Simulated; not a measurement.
# Ge2Lu2Au2, a composed functional: a self-consistent calculation at fixed positions

Program: an electronic-structure code (development build), plane waves with its own PAW datasets. The cell matches entry 1510166 of the Crystallography Open Database, at 0.974 times its volume per atom.

## Input

Lengths are in Å, energies in eV and positions fractional. Keys for the starting density, mixing and convergence are left out.

```yaml
crystal:
  lattice:
    - [4.338942, 0.0, 0.0]
    - [-2.169471, 3.757638, 0.0]
    - [0.0, 0.0, 7.05114]
  atoms:
    - { symbol: Ge, position: [0.3333, 0.6667, 0.2886] }
    - { symbol: Ge, position: [0.6666, 0.3333, 0.7886] }
    - { symbol: Lu, position: [0.0, 0.0, 0.9941] }
    - { symbol: Lu, position: [0.0, 0.0, 0.4941] }
    - { symbol: Au, position: [0.3333, 0.6667, 0.7] }
    - { symbol: Au, position: [0.6666, 0.3333, 0.2] }
kpoints:
  mp_grid: { grid: [3, 3, 2], shift: [0, 0, 0] }
magnetization:
  spin_polarized: false
scf:
  occupations: { method: fermi_dirac }
hamiltonian:
  pseudopotentials: { kind: paw }
  xc:
    exchange: pbe
    correlation: pbe
    exx: { coeff: 0.492, omega: 0.235 }
basis:
  ecutwfc: 420
```

## Result

The hybrid ran on the mesh above. Its free energy and density were then corrected to a 5×5×3 mesh, by adding the change that a PBE run showed between the two meshes.

- Free energy: -64373.4112 eV per cell, -10728.9019 eV per atom (its zero depends on the PAW datasets)
- Valence electrons: 116
- k-points at the start of the run: 8
- Spin: not polarised

Electrons near each atom are the smooth valence density's integral over a sphere (radii in Å: Ge 1.40, Lu 1.40, Au 1.40). The spheres may overlap, only waves up to 11 Å⁻¹ are summed, and the values aren't ionic charges.

| Atom | Electrons |
|---|---|
| Ge 1 | 13.18 |
| Ge 2 | 13.18 |
| Lu 3 | 22.83 |
| Lu 4 | 22.83 |
| Au 5 | 18.18 |
| Au 6 | 18.18 |

Long-wave Fourier components of the smooth valence density, as its integral over the cell times exp(-iG·r), in electrons:

| h k l | d, Å | Re | Im |
|---|---|---|---|
| 0 1 0 | 3.758 | 13.7 | 0.00 |
| 1 0 0 | 3.758 | 13.7 | -0.01 |
| 1 -1 0 | 3.758 | 13.7 | -0.01 |
| 0 0 2 | 3.526 | -2.93 | -3.00 |
| 0 1 1 | 3.316 | -3.80 | -11.1 |
| 0 1 -1 | 3.316 | 3.80 | -11.1 |
| 1 0 1 | 3.316 | 3.79 | 11.1 |
| 1 0 -1 | 3.316 | -3.80 | 11.1 |
| 1 -1 1 | 3.316 | -3.79 | -11.1 |
| 1 -1 -1 | 3.316 | 3.80 | -11.1 |
| 0 1 2 | 2.571 | 46.8 | 4.04 |
| 0 1 -2 | 2.571 | 46.8 | -4.04 |
| 1 0 2 | 2.571 | 46.8 | 4.05 |
| 1 0 -2 | 2.571 | 46.8 | -4.04 |

This state isn't known to be the ground state.
